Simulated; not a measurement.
# Si2Co2Nd, PBE: a self-consistent calculation at fixed positions

Program: an electronic-structure code (development build), plane waves with its own PAW datasets. The cell is a known structure type with other elements put in, then strained and with its atoms displaced. It was generated, and needn't be a real material.

## Input

Lengths are in Å, energies in eV and positions fractional. Keys for the starting density, mixing and convergence are left out.

```yaml
crystal:
  lattice:
    - [-0.02988, 4.189814, -0.007643]
    - [4.17688, -0.02988, 0.017287]
    - [2.052992, 2.089034, -4.87951]
  atoms:
    - { symbol: Si, position: [0.383055, 0.402973, 0.232939] }
    - { symbol: Si, position: [0.605234, 0.637425, 0.767973] }
    - { symbol: Co, position: [0.769371, 0.285027, 0.525344] }
    - { symbol: Co, position: [0.264526, 0.712036, 0.496549] }
    - { symbol: Nd, position: [0.987647, 0.035622, 0.985919] }
kpoints:
  mp_grid: { grid: [5, 5, 4], shift: [0.0, 0.5, 0.5] }
magnetization:
  spin_polarized: false
scf:
  occupations: { method: fermi_dirac }
  lower_state_search: "off"
hamiltonian:
  pseudopotentials: { kind: paw }
  xc: pbe
basis:
  ecutwfc: 420
```

## Result

- Free energy: -18855.9667 eV per cell, -3771.1933 eV per atom (its zero depends on the PAW datasets)
- Energy extrapolated to zero smearing: -18855.6426 eV per cell
- Valence electrons: 56
- k-points at the start of the run: 50
- Spin: not polarised

Electrons near each atom are the smooth valence density's integral over a sphere (radii in Å: Si 1.40, Co 1.39, Nd 1.40). The spheres may overlap, only waves up to 11 Å⁻¹ are summed, and the values aren't ionic charges.

| Atom | Electrons |
|---|---|
| Si 1 | 3.61 |
| Si 2 | 3.64 |
| Co 3 | 16.69 |
| Co 4 | 16.71 |
| Nd 5 | 11.50 |

Long-wave Fourier components of the smooth valence density, as its integral over the cell times exp(-iG·r), in electrons:

| h k l | d, Å | Re | Im |
|---|---|---|---|
| 0 0 1 | 4.884 | -19.2 | 2.97 |
| 1 0 1 | 3.855 | 2.75 | 1.85 |
| 0 1 0 | 3.852 | -0.88 | -1.61 |
| 1 0 0 | 3.845 | 6.04 | 0.52 |
| 0 1 1 | 3.829 | 14.5 | -1.32 |
| 1 -1 0 | 2.979 | -16.2 | 5.15 |
| 1 1 1 | 2.937 | -14.9 | 3.35 |
| 0 1 -1 | 2.578 | 8.84 | -1.45 |
| 1 0 2 | 2.575 | 10.2 | 0.25 |
| 1 0 -1 | 2.567 | 7.58 | -0.08 |
| 0 1 2 | 2.558 | -3.32 | 0.84 |
| 1 -1 1 | 2.553 | 27.2 | -2.25 |
| 1 -1 -1 | 2.534 | 26.8 | 0.05 |
| 1 1 0 | 2.521 | 27.1 | -2.89 |

This state isn't known to be the ground state.
